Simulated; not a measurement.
# Li2S, r2SCAN: a self-consistent calculation at fixed positions

Program: an electronic-structure code (development build), plane waves with its own PAW datasets. The cell is a crystal's, with a point defect. It was generated, and needn't be a real material.

## Input

Lengths are in Å, energies in eV and positions fractional. Keys for the starting density, mixing and convergence are left out.

```yaml
crystal:
  lattice:
    - [-0.010775, 2.908555, 2.922761]
    - [2.865267, 0.001207, 2.910779]
    - [2.882089, 2.913395, -0.015615]
  atoms:
    - { symbol: Li, position: [0.954549, 0.046908, 0.963877] }
    - { symbol: Li, position: [0.229164, 0.249231, 0.230362] }
    - { symbol: S, position: [0.752249, 0.787227, 0.755714] }
kpoints:
  mp_grid: { grid: [5, 5, 5], shift: [0.5, 0.5, 0.0] }
magnetization:
  spin_polarized: false
scf:
  occupations: { method: gaussian, width: 0.0926 }
  lower_state_search: "off"
hamiltonian:
  pseudopotentials: { kind: paw }
  xc: r2scan
basis:
  ecutwfc: 500
```

## Result

- Free energy: -1319.6659 eV per cell, -439.8886 eV per atom (its zero depends on the PAW datasets)
- Energy extrapolated to zero smearing: -1319.6659 eV per cell
- Valence electrons: 12
- k-points at the start of the run: 63
- Spin: not polarised

Electrons near each atom are the smooth valence density's integral over a sphere (radii in Å: Li 1.40, S 1.32). The spheres may overlap, only waves up to 11 Å⁻¹ are summed, and the values aren't ionic charges.

| Atom | Electrons |
|---|---|
| Li 1 | 2.95 |
| Li 2 | 2.48 |
| S 3 | 5.34 |

Long-wave Fourier components of the smooth valence density, as its integral over the cell times exp(-iG·r), in electrons:

| h k l | d, Å | Re | Im |
|---|---|---|---|
| 0 0 1 | 3.368 | 2.26 | 1.81 |
| 1 0 0 | 3.361 | 2.17 | 1.91 |
| 1 1 1 | 3.344 | 0.43 | -0.82 |
| 0 1 0 | 3.342 | 2.62 | 0.67 |
| 1 1 0 | 2.925 | -2.39 | 0.37 |
| 1 0 1 | 2.910 | -2.63 | 0.58 |
| 0 1 1 | 2.879 | -2.30 | 0.31 |
| 0 1 -1 | 2.064 | 3.67 | -1.11 |
| 2 1 1 | 2.062 | 3.52 | 1.06 |
| 1 0 -1 | 2.062 | 3.91 | 0.12 |
| 1 1 2 | 2.049 | 3.52 | 0.96 |
| 1 -1 0 | 2.045 | 3.57 | 1.20 |
| 1 2 1 | 2.042 | 3.62 | -0.10 |
| 1 1 -1 | 1.766 | 1.40 | -1.42 |

This state isn't known to be the ground state.
